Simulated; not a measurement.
# Au2Ca2, PBE: a self-consistent calculation at fixed positions

Program: an electronic-structure code (development build), plane waves with its own PAW datasets. The cell is a crystal's, with a point defect. It was generated, and needn't be a real material.

## Input

Lengths are in Å, energies in eV and positions fractional. Keys for the starting density, mixing and convergence are left out.

```yaml
crystal:
  lattice:
    - [-2.845323, 5.650784, 2.8235]
    - [2.817829, -0.015794, 2.827594]
    - [2.791571, 2.793284, 0.010464]
  atoms:
    - { symbol: Au, position: [0.002748, 0.990946, 0.017011] }
    - { symbol: Ca, position: [0.496555, 0.505508, 0.998713] }
    - { symbol: Ca, position: [0.250562, 0.757645, 0.49892] }
    - { symbol: Au, position: [0.758946, 0.255391, 0.489607] }
kpoints:
  mp_grid: { grid: [3, 5, 6], shift: [0.0, 0.5, 0.5] }
magnetization:
  spin_polarized: false
scf:
  occupations: { method: fermi_dirac }
  lower_state_search: "off"
hamiltonian:
  pseudopotentials: { kind: paw }
  xc: pbe
basis:
  ecutwfc: 420
```

## Result

- Free energy: -29931.6418 eV per cell, -7482.9104 eV per atom (its zero depends on the PAW datasets)
- Energy extrapolated to zero smearing: -29931.5990 eV per cell
- Valence electrons: 58
- k-points at the start of the run: 45
- Spin: not polarised

Electrons near each atom are the smooth valence density's integral over a sphere (radii in Å: Au 1.40, Ca 1.40). The spheres may overlap, only waves up to 11 Å⁻¹ are summed, and the values aren't ionic charges.

| Atom | Electrons |
|---|---|
| Au 1 | 17.90 |
| Ca 2 | 8.67 |
| Ca 3 | 8.71 |
| Au 4 | 17.87 |

Long-wave Fourier components of the smooth valence density, as its integral over the cell times exp(-iG·r), in electrons:

| h k l | d, Å | Re | Im |
|---|---|---|---|
| 1 0 0 | 6.529 | 9.48 | 8.04 |
| 0 1 0 | 3.406 | 6.72 | -5.93 |
| 0 1 1 | 3.384 | 6.18 | 6.36 |
| 1 0 1 | 3.376 | 6.84 | -8.63 |
| 1 -1 0 | 3.268 | -0.05 | -0.75 |
| 2 0 0 | 3.265 | 0.04 | 0.94 |
| 1 1 1 | 3.243 | -0.03 | -0.46 |
| 0 0 1 | 3.227 | -0.05 | -1.98 |
| 1 1 0 | 2.821 | 32.6 | -0.89 |
| 2 0 1 | 2.813 | 32.4 | -1.80 |
| 1 -1 -1 | 2.811 | 32.4 | -0.15 |
| 2 -1 0 | 2.599 | 4.16 | -6.49 |
| 2 1 1 | 2.585 | 4.54 | -6.06 |
| 1 0 -1 | 2.572 | 3.92 | -4.22 |

This state isn't known to be the ground state.
